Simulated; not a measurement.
# Pd3Tl3Ce3, a composed functional +U: a self-consistent calculation at fixed positions

Program: an electronic-structure code (development build), plane waves with its own PAW datasets. The cell matches entry 1524360 of the Crystallography Open Database, at 0.989 times its volume per atom.

## Input

Lengths are in Å, energies in eV and positions fractional. Keys for the starting density, mixing and convergence are left out.

```yaml
crystal:
  lattice:
    - [7.81194999, 0.0, 0.0]
    - [-3.90597499, 6.76534797, 0.0]
    - [0.0, 0.0, 3.94882115]
  atoms:
    - { symbol: Pd, position: [0.0, 0.0, 0.5] }
    - { symbol: Tl, position: [0.245, 0.0, 0.0] }
    - { symbol: Tl, position: [0.755, 0.755, 0.0] }
    - { symbol: Tl, position: [0.0, 0.245, 0.0] }
    - { symbol: Pd, position: [0.3333, 0.6667, 0.0] }
    - { symbol: Pd, position: [0.6667, 0.3333, 0.0] }
    - { symbol: Ce, position: [0.585, 0.0, 0.5] }
    - { symbol: Ce, position: [0.415, 0.415, 0.5] }
    - { symbol: Ce, position: [0.0, 0.585, 0.5] }
kpoints:
  mp_grid: { grid: [3, 3, 5], shift: [0.0, 0.0, 0.5] }
magnetization:
  spin_polarized: false
scf:
  occupations: { method: fermi_dirac }
hamiltonian:
  pseudopotentials: { kind: paw }
  xc: { exchange: { b88: 0.66, slater: 0.34 }, correlation: lda }
  hubbard:
    projectors: all-electron-ortho-atomic
    sites:
      - { species: Ce, l: f, u_eff: 3.22 }
      - { species: Pd, l: d, u_eff: 3.72 }
basis:
  ecutwfc: 420
```

## Result

- Free energy: -74951.3663 eV per cell, -8327.9296 eV per atom (its zero depends on the PAW datasets)
- Energy extrapolated to zero smearing: -74951.1360 eV per cell
- Valence electrons: 129
- k-points at the start of the run: 12
- Spin: not polarised

Electrons near each atom are the smooth valence density's integral over a sphere (radii in Å: Pd 1.40, Tl 1.40, Ce 1.40). The spheres may overlap, only waves up to 11 Å⁻¹ are summed, and the values aren't ionic charges.

| Atom | Electrons |
|---|---|
| Pd 1 | 17.56 |
| Tl 2 | 11.49 |
| Tl 3 | 11.49 |
| Tl 4 | 11.49 |
| Pd 5 | 17.46 |
| Pd 6 | 17.46 |
| Ce 7 | 9.31 |
| Ce 8 | 9.31 |
| Ce 9 | 9.31 |

Eigenvalues of the Hubbard occupation matrices (for one spin):

- Pd 1 4d: 0.93 0.93 0.96 0.96 0.97
- Pd 5 4d: 0.93 0.94 0.94 0.95 0.95
- Pd 6 4d: 0.93 0.94 0.94 0.95 0.95
- Ce 7 4f: 0.01 0.01 0.01 0.01 0.02 0.02 0.46
- Ce 8 4f: 0.01 0.01 0.01 0.01 0.02 0.02 0.46
- Ce 9 4f: 0.01 0.01 0.01 0.01 0.02 0.02 0.46

Long-wave Fourier components of the smooth valence density, as its integral over the cell times exp(-iG·r), in electrons:

| h k l | d, Å | Re | Im |
|---|---|---|---|
| 1 0 0 | 6.765 | 5.05 | 0.00 |
| 0 1 0 | 6.765 | 5.05 | 0.00 |
| 1 -1 0 | 6.765 | 5.03 | 0.00 |
| 0 0 1 | 3.949 | 20.7 | 0.00 |
| 1 1 0 | 3.906 | 25.4 | -4.67 |
| 1 -2 0 | 3.906 | 25.4 | -4.67 |
| 2 -1 0 | 3.906 | 25.4 | 4.67 |
| 0 1 1 | 3.410 | -13.5 | 0.00 |
| 0 1 -1 | 3.410 | -13.5 | 0.00 |
| 1 0 1 | 3.410 | -13.5 | 0.00 |
| 1 0 -1 | 3.410 | -13.5 | 0.00 |
| 1 -1 1 | 3.410 | -13.5 | 0.00 |
| 1 -1 -1 | 3.410 | -13.5 | 0.00 |
| 2 0 0 | 3.383 | 2.90 | 0.00 |

This state isn't known to be the ground state.
